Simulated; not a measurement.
# OsGe2Li, PBEsol: a self-consistent calculation at fixed positions

Program: an electronic-structure code (development build), plane waves with its own PAW datasets. The cell is a known structure type with other elements put in, then strained and with its atoms displaced. It was generated, and needn't be a real material.

## Input

Lengths are in Å, energies in eV and positions fractional. Keys for the starting density, mixing and convergence are left out.

```yaml
crystal:
  lattice:
    - [0.032231, 3.024944, 3.038301]
    - [3.033785, 0.031924, 3.038608]
    - [3.051033, 3.042499, 0.014676]
  atoms:
    - { symbol: Os, position: [0.505246, 0.511401, 0.493883] }
    - { symbol: Ge, position: [0.220233, 0.254154, 0.260351] }
    - { symbol: Ge, position: [0.752463, 0.758262, 0.732087] }
    - { symbol: Li, position: [0.025756, 0.94643, 0.022182] }
kpoints:
  mp_grid: { grid: [5, 5, 5], shift: [0.5, 0.0, 0.5] }
magnetization:
  spin_polarized: false
scf:
  occupations: { method: fermi_dirac }
  lower_state_search: "off"
hamiltonian:
  pseudopotentials: { kind: paw }
  xc: pbesol
basis:
  ecutwfc: 420
```

## Result

- Free energy: -19961.3181 eV per cell, -4990.3295 eV per atom (its zero depends on the PAW datasets)
- Energy extrapolated to zero smearing: -19961.2940 eV per cell
- Valence electrons: 47
- k-points at the start of the run: 63
- Spin: not polarised

Electrons near each atom are the smooth valence density's integral over a sphere (radii in Å: Os 1.40, Ge 1.40, Li 1.40). The spheres may overlap, only waves up to 11 Å⁻¹ are summed, and the values aren't ionic charges.

| Atom | Electrons |
|---|---|
| Os 1 | 15.13 |
| Ge 2 | 13.19 |
| Ge 3 | 13.17 |
| Li 4 | 3.25 |

Long-wave Fourier components of the smooth valence density, as its integral over the cell times exp(-iG·r), in electrons:

| h k l | d, Å | Re | Im |
|---|---|---|---|
| 1 1 1 | 3.523 | -9.05 | 0.76 |
| 0 0 1 | 3.501 | -10.4 | -0.75 |
| 0 1 0 | 3.474 | -8.26 | 1.45 |
| 1 0 0 | 3.474 | -6.36 | 0.20 |
| 1 1 0 | 3.031 | -8.25 | -1.54 |
| 0 1 1 | 3.026 | -8.30 | 0.37 |
| 1 0 1 | 3.017 | -8.30 | -2.66 |
| 1 1 2 | 2.154 | 22.6 | 1.13 |
| 1 2 1 | 2.147 | 22.5 | 0.26 |
| 2 1 1 | 2.143 | 22.2 | 1.61 |
| 1 0 -1 | 2.136 | 22.2 | 0.49 |
| 0 1 -1 | 2.134 | 22.2 | -0.88 |
| 1 -1 0 | 2.119 | 21.9 | 1.37 |
| 1 2 2 | 1.836 | -3.53 | 0.69 |

This state isn't known to be the ground state.
